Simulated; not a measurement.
# CrMgO2Br2, LDA +U: a self-consistent calculation at fixed positions

Program: an electronic-structure code (development build), plane waves with its own PAW datasets. The cell is a crystal's, with a point defect. It was generated, and needn't be a real material.

## Input

Lengths are in Å, energies in eV and positions fractional. Keys for the starting density, mixing and convergence are left out.

```yaml
crystal:
  lattice:
    - [3.809498, -0.051552, -0.018295]
    - [-0.043132, 3.176751, 0.016636]
    - [-0.039593, 0.043032, 8.424004]
  atoms:
    - { symbol: Cr, position: [0.21499, 0.262855, 0.112471], spin: 3.0 }
    - { symbol: Mg, position: [0.77729, 0.77483, 0.902722], spin: 0.0 }
    - { symbol: O, position: [0.24331, 0.737795, 0.982319], spin: 0.0 }
    - { symbol: O, position: [0.735593, 0.264318, 0.038681], spin: 0.0 }
    - { symbol: Br, position: [0.225925, 0.748275, 0.328573], spin: 0.0 }
    - { symbol: Br, position: [0.756865, 0.220847, 0.668029], spin: 0.0 }
kpoints:
  mp_grid: { grid: [5, 6, 2], shift: [0.0, 0.5, 0.0] }
magnetization:
  spin_polarized: true
scf:
  occupations: { method: fermi_dirac }
  lower_state_search: "off"
hamiltonian:
  pseudopotentials: { kind: paw }
  xc: lda
  hubbard:
    projectors: all-electron-ortho-atomic
    sites: [{ species: Cr, l: d, u_eff: 1.22 }]
total_charge: 2
basis:
  ecutwfc: 420
```

## Result

- Free energy: -11735.6570 eV per cell, -1955.9428 eV per atom (its zero depends on the PAW datasets)
- Energy extrapolated to zero smearing: -11735.5980 eV per cell
- Valence electrons: 48
- k-points at the start of the run: 30
- Spin: collinear
- Total spin moment of the cell: about 0.9 μB

Electrons near each atom are the smooth valence density's integral over a sphere (radii in Å: Cr 1.40, Mg 1.40, O 0.95, Br 1.40). The spheres may overlap, only waves up to 11 Å⁻¹ are summed, and the values aren't ionic charges. The spin moments are the program's own, from other spheres that don't overlap.

| Atom | Electrons | Spin moment, μB |
|---|---|---|
| Cr 1 | 13.79 | 1.39 |
| Mg 2 | 9.90 | 0.00 |
| O 3 | 5.62 | -0.16 |
| O 4 | 5.59 | -0.19 |
| Br 5 | 5.76 | -0.25 |
| Br 6 | 5.61 | -0.07 |

Eigenvalues of the Hubbard occupation matrices (spin up; spin down):

- Cr 1 3d: 0.48 0.52 0.62 0.67 0.74; 0.18 0.19 0.21 0.33 0.39

Long-wave Fourier components of the smooth valence density, as its integral over the cell times exp(-iG·r), in electrons:

| h k l | d, Å | Re | Im |
|---|---|---|---|
| 0 0 1 | 8.423 | 22.9 | -3.90 |
| 0 0 2 | 4.212 | 9.46 | -4.59 |
| 1 0 0 | 3.808 | 4.12 | -2.44 |
| 1 0 -1 | 3.482 | 17.0 | -0.58 |
| 1 0 1 | 3.458 | -12.6 | -2.33 |
| 0 1 0 | 3.176 | 0.14 | -2.24 |
| 0 1 1 | 2.982 | -7.26 | 0.70 |
| 0 1 -1 | 2.962 | 6.09 | -2.59 |
| 1 0 -2 | 2.838 | 8.35 | 1.15 |
| 1 0 2 | 2.812 | -7.81 | 0.42 |
| 0 0 3 | 2.808 | 5.47 | -1.97 |
| 0 1 2 | 2.548 | -20.5 | 2.70 |
| 0 1 -2 | 2.523 | 19.1 | -0.12 |
| 1 -1 0 | 2.472 | 3.06 | 1.91 |

This state isn't known to be the ground state.
